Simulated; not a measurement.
# LuTl3Ga3Mg3Nd3, PBE: a self-consistent calculation at fixed positions

Program: an electronic-structure code (development build), plane waves with its own PAW datasets. The cell is a stack of two films. It was generated, and needn't be a real material.

## Input

Lengths are in Å, energies in eV and positions fractional. Keys for the starting density, mixing and convergence are left out.

```yaml
crystal:
  lattice:
    - [4.675357, -0.074926, -0.003162]
    - [0.114692, -7.025733, 0.029609]
    - [-0.007292, -0.044602, 10.679249]
  atoms:
    - { symbol: Lu, position: [0.544142, 0.561865, 0.079449] }
    - { symbol: Tl, position: [0.00764, 0.289908, 0.212004] }
    - { symbol: Tl, position: [0.591168, 0.995663, 0.084958] }
    - { symbol: Tl, position: [0.121098, 0.781734, 0.232565] }
    - { symbol: Ga, position: [0.559554, 0.016447, 0.666991] }
    - { symbol: Ga, position: [0.536739, 0.552492, 0.461209] }
    - { symbol: Mg, position: [0.443469, 0.659203, 0.73799] }
    - { symbol: Mg, position: [0.599518, 0.139379, 0.416751] }
    - { symbol: Mg, position: [0.530433, 0.316947, 0.886939] }
    - { symbol: Ga, position: [0.030534, 0.508076, 0.864571] }
    - { symbol: Nd, position: [0.119261, 0.813888, 0.522715] }
    - { symbol: Nd, position: [0.089317, 0.311836, 0.60898] }
    - { symbol: Nd, position: [0.094044, 0.976806, 0.837055] }
kpoints:
  mp_grid: { grid: [4, 3, 2], shift: [0.0, 0.0, 0.0] }
magnetization:
  spin_polarized: false
scf:
  occupations: { method: fermi_dirac }
  lower_state_search: "off"
hamiltonian:
  pseudopotentials: { kind: paw }
  xc: pbe
basis:
  ecutwfc: 420
```

## Result

- Free energy: -88173.7823 eV per cell, -6782.5986 eV per atom (its zero depends on the PAW datasets)
- Energy extrapolated to zero smearing: -88172.8082 eV per cell
- Valence electrons: 175
- k-points at the start of the run: 14
- Spin: not polarised

Electrons near each atom are the smooth valence density's integral over a sphere (radii in Å: Lu 1.40, Tl 1.40, Ga 1.40, Mg 1.40, Nd 1.40). The spheres may overlap, only waves up to 11 Å⁻¹ are summed, and the values aren't ionic charges.

| Atom | Electrons |
|---|---|
| Lu 1 | 22.78 |
| Tl 2 | 11.25 |
| Tl 3 | 11.32 |
| Tl 4 | 11.32 |
| Ga 5 | 12.15 |
| Ga 6 | 11.91 |
| Mg 7 | 9.12 |
| Mg 8 | 8.84 |
| Mg 9 | 9.10 |
| Ga 10 | 12.02 |
| Nd 11 | 11.63 |
| Nd 12 | 11.56 |
| Nd 13 | 11.57 |

Long-wave Fourier components of the smooth valence density, as its integral over the cell times exp(-iG·r), in electrons:

| h k l | d, Å | Re | Im |
|---|---|---|---|
| 0 0 1 | 10.679 | 7.77 | 7.73 |
| 0 1 0 | 7.023 | -12.7 | 6.39 |
| 0 1 1 | 5.891 | -10.4 | 7.62 |
| 0 1 -1 | 5.845 | -18.6 | -4.67 |
| 0 0 2 | 5.340 | 4.61 | -16.8 |
| 1 0 0 | 4.673 | -20.7 | -5.81 |
| 1 0 -1 | 4.284 | -17.3 | 5.28 |
| 1 0 1 | 4.279 | 2.40 | 9.65 |
| 0 1 2 | 4.268 | -5.39 | -2.31 |
| 0 1 -2 | 4.233 | -21.3 | 5.80 |
| 1 1 0 | 3.950 | 21.0 | -4.77 |
| 1 -1 0 | 3.834 | -3.52 | 6.26 |
| 1 1 1 | 3.709 | -1.95 | -19.0 |
| 1 1 -1 | 3.701 | 5.37 | 6.26 |

This state isn't known to be the ground state.
